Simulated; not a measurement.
# Li2S, PBE: a self-consistent calculation at fixed positions

Program: an electronic-structure code (development build), plane waves with its own PAW datasets. The cell is a known structure type with other elements put in, at an estimated volume. It was generated, and needn't be a real material.

## Input

Lengths are in Å, energies in eV and positions fractional. Keys for the starting density, mixing and convergence are left out.

```yaml
crystal:
  lattice:
    - [0.0, 2.87033, 2.87033]
    - [2.87033, 0.0, 2.87033]
    - [2.87033, 2.87033, 0.0]
  atoms:
    - { symbol: Li, position: [0.25, 0.25, 0.25] }
    - { symbol: Li, position: [0.75, 0.75, 0.75] }
    - { symbol: S, position: [0.0, 0.0, 0.0] }
kpoints:
  mp_grid: { grid: [5, 5, 5], shift: [0.0, 0.0, 0.0] }
magnetization:
  spin_polarized: false
scf:
  occupations: { method: methfessel_paxton, width: 0.0238 }
  lower_state_search: "off"
hamiltonian:
  pseudopotentials: { kind: paw }
  xc: pbe
basis:
  ecutwfc: 420
```

## Result

- Free energy: -1315.5031 eV per cell, -438.5010 eV per atom (its zero depends on the PAW datasets)
- Energy extrapolated to zero smearing: -1315.5031 eV per cell
- Valence electrons: 12
- k-points at the start of the run: 10
- Spin: not polarised

Electrons near each atom are the smooth valence density's integral over a sphere (radii in Å: Li 1.40, S 1.32). The spheres may overlap, only waves up to 11 Å⁻¹ are summed, and the values aren't ionic charges.

| Atom | Electrons |
|---|---|
| Li 1 | 2.85 |
| Li 2 | 2.85 |
| S 3 | 5.40 |

Long-wave Fourier components of the smooth valence density, as its integral over the cell times exp(-iG·r), in electrons:

| h k l | d, Å | Re | Im |
|---|---|---|---|
| 0 0 1 | 3.314 | 3.18 | 0.00 |
| 0 1 0 | 3.314 | 3.18 | 0.00 |
| 1 0 0 | 3.314 | 3.18 | 0.00 |
| 1 1 1 | 3.314 | 3.18 | 0.00 |
| 0 1 1 | 2.870 | -1.15 | 0.00 |
| 1 0 1 | 2.870 | -1.15 | 0.00 |
| 1 1 0 | 2.870 | -1.15 | 0.00 |
| 0 1 -1 | 2.030 | 3.83 | 0.00 |
| 1 0 -1 | 2.030 | 3.83 | 0.00 |
| 1 1 2 | 2.030 | 3.83 | 0.00 |
| 1 2 1 | 2.030 | 3.83 | 0.00 |
| 1 -1 0 | 2.030 | 3.83 | 0.00 |
| 2 1 1 | 2.030 | 3.83 | 0.00 |
| 0 1 2 | 1.731 | 0.24 | 0.00 |

This state isn't known to be the ground state.
